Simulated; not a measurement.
# ReTi, r2SCANh: a self-consistent calculation at fixed positions

Program: an electronic-structure code (development build), plane waves with its own PAW datasets. The cell matches entry 1523516 of the Crystallography Open Database, at 1.023 times its volume per atom.

## Input

Lengths are in Å, energies in eV and positions fractional. Keys for the starting density, mixing and convergence are left out.

```yaml
crystal:
  lattice:
    - [3.141264, 0.0, 0.0]
    - [0.0, 3.141264, 0.0]
    - [0.0, 0.0, 3.141264]
  atoms:
    - { symbol: Re, position: [0.0, 0.0, 0.0], spin: 2.0 }
    - { symbol: Ti, position: [0.5, 0.5, 0.5], spin: 1.0 }
kpoints:
  mp_grid: { grid: [4, 4, 4], shift: [0, 0, 0] }
magnetization:
  spin_polarized: true
scf:
  occupations: { method: fermi_dirac }
hamiltonian:
  pseudopotentials: { kind: paw }
  xc: r2scanh
basis:
  ecutwfc: 500
```

## Result

The hybrid ran on the mesh above. Its free energy and density were then corrected to a 6×6×6 mesh, by adding the change that an r2SCAN run showed between the two meshes.

- Free energy: -13383.7428 eV per cell, -6691.8714 eV per atom (its zero depends on the PAW datasets)
- Valence electrons: 27
- k-points at the start of the run: 10
- Spin: collinear
- Total spin moment of the cell: about 0.1 μB

Electrons near each atom are the smooth valence density's integral over a sphere (radii in Å: Re 1.40, Ti 1.40). The spheres may overlap, only waves up to 11 Å⁻¹ are summed, and the values aren't ionic charges. The spin moments are the program's own, from other spheres that don't overlap.

| Atom | Electrons | Spin moment, μB |
|---|---|---|
| Re 1 | 13.71 | -0.04 |
| Ti 2 | 11.21 | 0.10 |

Long-wave Fourier components of the smooth valence density, as its integral over the cell times exp(-iG·r), in electrons:

| h k l | d, Å | Re | Im |
|---|---|---|---|
| 0 0 1 | 3.141 | 1.10 | 0.00 |
| 0 1 0 | 3.141 | 1.10 | 0.00 |
| 1 0 0 | 3.141 | 1.10 | 0.00 |
| 0 1 1 | 2.221 | 10.8 | 0.00 |
| 0 1 -1 | 2.221 | 10.8 | 0.00 |
| 1 0 1 | 2.221 | 10.8 | 0.00 |
| 1 0 -1 | 2.221 | 10.8 | 0.00 |
| 1 1 0 | 2.221 | 10.8 | 0.00 |
| 1 -1 0 | 2.221 | 10.8 | 0.00 |
| 1 1 1 | 1.814 | -0.48 | 0.00 |
| 1 1 -1 | 1.814 | -0.48 | 0.00 |
| 1 -1 1 | 1.814 | -0.48 | 0.00 |
| 1 -1 -1 | 1.814 | -0.48 | 0.00 |
| 0 0 2 | 1.571 | 5.79 | 0.00 |

This state isn't known to be the ground state.
